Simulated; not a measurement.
# RuO3, PBE: a self-consistent calculation at fixed positions

Program: an electronic-structure code (development build), plane waves with its own PAW datasets. The system is an isolated atom, molecule or cluster in a periodic box.

## Input

Lengths are in Å, energies in eV and positions fractional. Keys for the starting density, mixing and convergence are left out.

```yaml
crystal:
  lattice:
    - [12.245713, 0.0, 0.0]
    - [0.0, 11.832553, 0.0]
    - [0.0, 0.0, 12.391597]
  atoms:
    - { symbol: Ru, position: [0.521388056, 0.51570585, 0.512607064], spin: 2 }
    - { symbol: O, position: [0.569484926, 0.407146823, 0.611221491] }
    - { symbol: O, position: [0.393410059, 0.592853177, 0.538211693] }
    - { symbol: O, position: [0.606589941, 0.5465467, 0.388778509] }
kpoints:
  mp_grid: { grid: [1, 1, 1], shift: [0.0, 0.0, 0.0] }
magnetization:
  spin_polarized: true
scf:
  occupations: { method: methfessel_paxton, width: 0.1169 }
hamiltonian:
  pseudopotentials: { kind: paw }
  xc: pbe
basis:
  ecutwfc: 420
```

## Result

- Free energy: -7573.2906 eV per cell, -1893.3226 eV per atom (its zero depends on the PAW datasets)
- Energy extrapolated to zero smearing: -7573.2906 eV per cell
- Valence electrons: 34
- k-points at the start of the run: 1
- Spin: collinear, with every site's spin moment under 0.01 μB

Electrons near each atom are the smooth valence density's integral over a sphere (radii in Å: Ru 1.40, O 0.95). The spheres may overlap, only waves up to 11 Å⁻¹ are summed, and the values aren't ionic charges.

| Atom | Electrons |
|---|---|
| Ru 1 | 15.35 |
| O 2 | 5.39 |
| O 3 | 5.41 |
| O 4 | 5.37 |

Long-wave Fourier components of the smooth valence density, as its integral over the cell times exp(-iG·r), in electrons:

| h k l | d, Å | Re | Im |
|---|---|---|---|
| 0 0 1 | 12.392 | -30.0 | 2.61 |
| 1 0 0 | 12.246 | -29.7 | 4.56 |
| 0 1 0 | 11.833 | -30.7 | 3.20 |
| 1 0 1 | 8.710 | 27.9 | -5.79 |
| 1 0 -1 | 8.710 | 24.9 | -0.40 |
| 0 1 1 | 8.558 | 29.5 | -5.22 |
| 0 1 -1 | 8.558 | 24.8 | -1.55 |
| 1 1 0 | 8.509 | 29.1 | -6.79 |
| 1 -1 0 | 8.509 | 24.8 | -2.12 |
| 1 1 1 | 7.015 | -29.4 | 9.69 |
| 1 1 -1 | 7.015 | -22.5 | 1.72 |
| 1 -1 1 | 7.015 | -21.5 | 0.59 |
| 1 -1 -1 | 7.015 | -22.6 | 0.55 |
| 0 0 2 | 6.196 | 20.3 | -4.74 |

This state isn't known to be the ground state.
